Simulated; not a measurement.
# F2P4Se4, a composed functional: a self-consistent calculation at fixed positions

Program: an electronic-structure code (development build), plane waves with its own PAW datasets. The cell is a known structure type with other elements put in, at an estimated volume. It was generated, and needn't be a real material.

## Input

Lengths are in Å, energies in eV and positions fractional. Keys for the starting density, mixing and convergence are left out.

```yaml
crystal:
  lattice:
    - [0.0, 6.823638, 0.0]
    - [6.823638, 0.0, 0.0]
    - [3.411819, 3.411819, -5.037143]
  atoms:
    - { symbol: F, position: [0.021, 0.021, 0.958] }
    - { symbol: F, position: [0.771, 0.271, 0.458] }
    - { symbol: P, position: [0.61, 0.41, 0.18] }
    - { symbol: P, position: [0.16, 0.46, 0.68] }
    - { symbol: P, position: [0.21, 0.41, 0.18] }
    - { symbol: P, position: [0.16, 0.86, 0.68] }
    - { symbol: Se, position: [0.95, 0.67, 0.66] }
    - { symbol: Se, position: [0.42, 0.64, 0.16] }
    - { symbol: Se, position: [0.39, 0.67, 0.66] }
    - { symbol: Se, position: [0.42, 0.2, 0.16] }
kpoints:
  mp_grid: { grid: [2, 2, 2], shift: [0, 0, 0] }
magnetization:
  spin_polarized: false
scf:
  occupations: { method: gaussian, width: 0.1473 }
hamiltonian:
  pseudopotentials: { kind: paw }
  xc: { exchange: pbe, correlation: pbe, exx: { coeff: 0.352 } }
basis:
  ecutwfc: 420
```

## Result

The hybrid ran on the mesh above. Its free energy and density were then corrected to a 3×3×4 mesh, by adding the change that a PBE run showed between the two meshes.

- Free energy: -26514.2992 eV per cell, -2651.4299 eV per atom (its zero depends on the PAW datasets)
- Valence electrons: 98
- k-points at the start of the run: 4
- Spin: not polarised

Electrons near each atom are the smooth valence density's integral over a sphere (radii in Å: F 0.96, P 1.39, Se 1.40). The spheres may overlap, only waves up to 11 Å⁻¹ are summed, and the values aren't ionic charges.

| Atom | Electrons |
|---|---|
| F 1 | 6.66 |
| F 2 | 6.66 |
| P 3 | 5.13 |
| P 4 | 5.13 |
| P 5 | 5.13 |
| P 6 | 5.13 |
| Se 7 | 15.62 |
| Se 8 | 15.62 |
| Se 9 | 15.62 |
| Se 10 | 15.62 |

Long-wave Fourier components of the smooth valence density, as its integral over the cell times exp(-iG·r), in electrons:

| h k l | d, Å | Re | Im |
|---|---|---|---|
| 0 1 0 | 5.650 | -19.6 | 12.4 |
| 1 0 0 | 5.650 | -12.4 | -19.6 |
| 0 1 1 | 5.650 | -19.6 | -12.4 |
| 1 0 1 | 5.650 | -12.4 | 19.6 |
| 1 1 0 | 3.484 | 17.7 | 6.98 |
| 1 -1 1 | 3.484 | 17.7 | -6.98 |
| 1 -1 -1 | 3.484 | 17.7 | 6.98 |
| 1 1 2 | 3.484 | 17.7 | -6.98 |
| 0 2 1 | 3.412 | 14.9 | 0.00 |
| 2 0 1 | 3.412 | 14.9 | 0.00 |
| 0 1 2 | 3.013 | 30.2 | 5.84 |
| 0 1 -1 | 3.013 | 30.2 | -5.84 |
| 1 0 2 | 3.013 | -5.84 | 30.2 |
| 1 0 -1 | 3.013 | -5.84 | -30.2 |

This state isn't known to be the ground state.
